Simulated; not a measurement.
# ReZnSr2O6, PBE +U: a self-consistent calculation at fixed positions

Program: an electronic-structure code (development build), plane waves with its own PAW datasets. The cell is a known structure type with other elements put in, at an estimated volume. It was generated, and needn't be a real material.

## Input

Lengths are in Å, energies in eV and positions fractional. Keys for the starting density, mixing and convergence are left out.

```yaml
crystal:
  lattice:
    - [0.0, 4.02386022, 4.02386022]
    - [4.02386022, 0.0, 4.02386022]
    - [4.02386022, 4.02386022, 0.0]
  atoms:
    - { symbol: Re, position: [0.0, 0.0, 0.0], spin: 1.0 }
    - { symbol: Zn, position: [0.5, 0.5, 0.5] }
    - { symbol: Sr, position: [0.25, 0.25, 0.25] }
    - { symbol: Sr, position: [0.75, 0.75, 0.75] }
    - { symbol: O, position: [0.763428633, 0.236571367, 0.236571367] }
    - { symbol: O, position: [0.236571367, 0.763428633, 0.763428633] }
    - { symbol: O, position: [0.236571367, 0.763428633, 0.236571367] }
    - { symbol: O, position: [0.763428633, 0.236571367, 0.763428633] }
    - { symbol: O, position: [0.236571367, 0.236571367, 0.763428633] }
    - { symbol: O, position: [0.763428633, 0.763428633, 0.236571367] }
kpoints:
  mp_grid: { grid: [4, 4, 4], shift: [0.0, 0.0, 0.0] }
magnetization:
  spin_polarized: true
scf:
  occupations: { method: fermi_dirac, width: 0.0203 }
hamiltonian:
  pseudopotentials: { kind: paw }
  xc: pbe
  hubbard:
    projectors: all-electron-ortho-atomic
    sites: [{ species: Re, l: d, u_eff: 3.48 }]
basis:
  ecutwfc: 420
```

## Result

- Free energy: -24682.6746 eV per cell, -2468.2675 eV per atom (its zero depends on the PAW datasets)
- Energy extrapolated to zero smearing: -24682.6746 eV per cell
- Valence electrons: 83
- k-points at the start of the run: 36 (the crystal's symmetry wasn't imposed)
- Spin: collinear
- Total spin moment of the cell: about 1.0 μB

Electrons near each atom are the smooth valence density's integral over a sphere (radii in Å: Re 1.40, Zn 1.40, Sr 1.40, O 0.95). The spheres may overlap, only waves up to 11 Å⁻¹ are summed, and the values aren't ionic charges. The spin moments are the program's own, from other spheres that don't overlap.

| Atom | Electrons | Spin moment, μB |
|---|---|---|
| Re 1 | 14.81 | 0.46 |
| Zn 2 | 11.43 | 0.00 |
| Sr 3 | 7.96 | 0.01 |
| Sr 4 | 7.96 | 0.01 |
| O 5 | 5.74 | 0.02 |
| O 6 | 5.74 | 0.02 |
| O 7 | 5.74 | 0.02 |
| O 8 | 5.74 | 0.02 |
| O 9 | 5.74 | 0.02 |
| O 10 | 5.74 | 0.02 |

Eigenvalues of the Hubbard occupation matrices (spin up; spin down):

- Re 1 5d: 0.43 0.43 0.47 0.47 0.95; 0.35 0.40 0.40 0.42 0.42

Long-wave Fourier components of the smooth valence density, as its integral over the cell times exp(-iG·r), in electrons:

| h k l | d, Å | Re | Im |
|---|---|---|---|
| 0 0 1 | 4.646 | 3.80 | 0.00 |
| 0 1 0 | 4.646 | 3.80 | 0.00 |
| 1 0 0 | 4.646 | 3.80 | 0.00 |
| 1 1 1 | 4.646 | 3.79 | 0.00 |
| 0 1 1 | 4.024 | 18.0 | 0.00 |
| 1 0 1 | 4.024 | 18.0 | 0.00 |
| 1 1 0 | 4.024 | 18.0 | 0.00 |
| 0 1 -1 | 2.845 | 15.9 | 0.00 |
| 1 0 -1 | 2.845 | 15.9 | 0.00 |
| 1 1 2 | 2.845 | 15.8 | 0.00 |
| 1 2 1 | 2.845 | 15.8 | 0.00 |
| 1 -1 0 | 2.845 | 15.9 | 0.00 |
| 2 1 1 | 2.845 | 15.8 | 0.00 |
| 0 1 2 | 2.426 | -1.87 | 0.00 |

This state isn't known to be the ground state.
